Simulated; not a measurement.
# Ca3In2O8, r2SCAN: a self-consistent calculation at fixed positions

Program: an electronic-structure code (development build), plane waves with its own PAW datasets. The cell is a known structure type with other elements put in, at an estimated volume. It was generated, and needn't be a real material.

## Input

Lengths are in Å, energies in eV and positions fractional. Keys for the starting density, mixing and convergence are left out.

```yaml
crystal:
  lattice:
    - [5.488811, 0.0, 0.0]
    - [-2.744406, 4.753451, 0.0]
    - [-2.744406, 1.584484, 6.510661]
  atoms:
    - { symbol: Ca, position: [0.0, 0.0, 0.0] }
    - { symbol: Ca, position: [0.20359, 0.79641, 0.61077] }
    - { symbol: Ca, position: [0.79641, 0.20359, 0.38923] }
    - { symbol: In, position: [0.40508, 0.59492, 0.21524] }
    - { symbol: In, position: [0.59492, 0.40508, 0.78476] }
    - { symbol: O, position: [0.32372, 0.67628, 0.97116] }
    - { symbol: O, position: [0.67628, 0.32372, 0.02884] }
    - { symbol: O, position: [0.27321, 0.24792, 0.2985] }
    - { symbol: O, position: [0.75208, 0.72679, 0.2985] }
    - { symbol: O, position: [0.27321, 0.72679, 0.2985] }
    - { symbol: O, position: [0.24792, 0.27321, 0.7015] }
    - { symbol: O, position: [0.72679, 0.75208, 0.7015] }
    - { symbol: O, position: [0.72679, 0.27321, 0.7015] }
kpoints:
  mp_grid: { grid: [4, 4, 3], shift: [0.0, 0.0, 0.5] }
magnetization:
  spin_polarized: false
scf:
  occupations: { method: gaussian, width: 0.0679 }
  lower_state_search: "off"
hamiltonian:
  pseudopotentials: { kind: paw }
  xc: r2scan
basis:
  ecutwfc: 500
```

## Result

- Free energy: -21212.0920 eV per cell, -1631.6994 eV per atom (its zero depends on the PAW datasets)
- Energy extrapolated to zero smearing: -21212.0720 eV per cell
- Valence electrons: 104
- k-points at the start of the run: 17
- Spin: not polarised

Electrons near each atom are the smooth valence density's integral over a sphere (radii in Å: Ca 1.40, In 1.40, O 0.95). The spheres may overlap, only waves up to 11 Å⁻¹ are summed, and the values aren't ionic charges.

| Atom | Electrons |
|---|---|
| Ca 1 | 8.31 |
| Ca 2 | 8.35 |
| Ca 3 | 8.35 |
| In 4 | 16.15 |
| In 5 | 16.15 |
| O 6 | 5.97 |
| O 7 | 5.97 |
| O 8 | 5.92 |
| O 9 | 5.92 |
| O 10 | 5.92 |
| O 11 | 5.92 |
| O 12 | 5.92 |
| O 13 | 5.92 |

Long-wave Fourier components of the smooth valence density, as its integral over the cell times exp(-iG·r), in electrons:

| h k l | d, Å | Re | Im |
|---|---|---|---|
| 0 0 1 | 6.511 | 1.30 | 0.00 |
| 1 0 0 | 4.619 | -12.5 | 0.00 |
| 1 -1 -1 | 4.619 | -12.5 | 0.00 |
| 0 1 0 | 4.619 | -12.5 | 0.00 |
| 0 1 1 | 4.274 | 6.63 | 0.00 |
| 1 0 -1 | 4.274 | 6.63 | 0.00 |
| 1 -1 0 | 4.274 | 6.63 | 0.00 |
| 1 0 1 | 3.406 | -12.0 | 0.00 |
| 1 -1 -2 | 3.406 | -12.0 | 0.00 |
| 0 1 -1 | 3.406 | -12.0 | 0.00 |
| 0 0 2 | 3.255 | -20.9 | 0.00 |
| 1 0 -2 | 3.018 | 21.6 | 0.00 |
| 0 1 2 | 3.018 | 21.6 | 0.00 |
| 1 -1 1 | 3.018 | 21.6 | 0.00 |

This state isn't known to be the ground state.
